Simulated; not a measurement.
# As4Ag4Sn4, PBE with spin-orbit coupling: a self-consistent calculation at fixed positions

Program: an electronic-structure code (development build), plane waves with its own PAW datasets. The cell is a known structure type with other elements put in, at an estimated volume. It was generated, and needn't be a real material.

## Input

Lengths are in Å, energies in eV and positions fractional. Keys for the starting density, mixing and convergence are left out.

```yaml
crystal:
  lattice:
    - [7.256162, 0.0, 0.0]
    - [0.0, 4.540578, 0.0]
    - [0.0, 0.0, 7.805392]
  atoms:
    - { symbol: As, position: [0.199, 0.25, 0.09] }
    - { symbol: As, position: [0.301, 0.75, 0.59] }
    - { symbol: As, position: [0.699, 0.25, 0.41] }
    - { symbol: As, position: [0.801, 0.75, 0.91] }
    - { symbol: Ag, position: [0.0, 0.25, 0.7] }
    - { symbol: Ag, position: [0.5, 0.75, 0.2] }
    - { symbol: Ag, position: [0.5, 0.25, 0.8] }
    - { symbol: Ag, position: [0.0, 0.75, 0.3] }
    - { symbol: Sn, position: [0.301, 0.25, 0.41] }
    - { symbol: Sn, position: [0.199, 0.75, 0.91] }
    - { symbol: Sn, position: [0.801, 0.25, 0.09] }
    - { symbol: Sn, position: [0.699, 0.75, 0.59] }
kpoints:
  mp_grid: { grid: [3, 4, 3], shift: [0.5, 0.5, 0.0] }
magnetization:
  noncollinear: true
  spin_orbit: true
scf:
  occupations: { method: fermi_dirac }
hamiltonian:
  pseudopotentials: { kind: paw_fr }
  xc: pbe
basis:
  ecutwfc: 420
```

## Result

- Free energy: -73897.8015 eV per cell, -6158.1501 eV per atom (its zero depends on the PAW datasets)
- Energy extrapolated to zero smearing: -73897.7007 eV per cell
- Valence electrons: 192
- k-points at the start of the run: 8
- Spin: spinor wavefunctions, with every site's spin moment under 0.01 μB

Electrons near each atom are the smooth valence density's integral over a sphere (radii in Å: As 1.40, Ag 1.40, Sn 1.40). The spheres may overlap, only waves up to 11 Å⁻¹ are summed, and the values aren't ionic charges.

| Atom | Electrons |
|---|---|
| As 1 | 14.07 |
| As 2 | 14.07 |
| As 3 | 14.07 |
| As 4 | 14.07 |
| Ag 5 | 17.94 |
| Ag 6 | 17.94 |
| Ag 7 | 17.94 |
| Ag 8 | 17.94 |
| Sn 9 | 12.32 |
| Sn 10 | 12.32 |
| Sn 11 | 12.32 |
| Sn 12 | 12.32 |

Long-wave Fourier components of the smooth valence density, as its integral over the cell times exp(-iG·r), in electrons:

| h k l | d, Å | Re | Im |
|---|---|---|---|
| 1 0 1 | 5.314 | 5.56 | 0.00 |
| 1 0 -1 | 5.314 | 5.56 | 0.00 |
| 0 1 1 | 3.925 | 10.1 | 0.00 |
| 0 1 -1 | 3.925 | -10.1 | 0.00 |
| 0 0 2 | 3.903 | -11.1 | 0.00 |
| 2 0 0 | 3.628 | -9.09 | 0.00 |
| 1 1 1 | 3.452 | -5.94 | 0.00 |
| 1 1 -1 | 3.452 | -5.94 | 0.00 |
| 1 -1 1 | 3.452 | 5.94 | 0.00 |
| 1 -1 -1 | 3.452 | 5.94 | 0.00 |
| 1 0 2 | 3.437 | -6.41 | 0.00 |
| 1 0 -2 | 3.437 | 6.41 | 0.00 |
| 2 0 1 | 3.290 | -2.38 | 0.00 |
| 2 0 -1 | 3.290 | 2.38 | 0.00 |

This state isn't known to be the ground state.
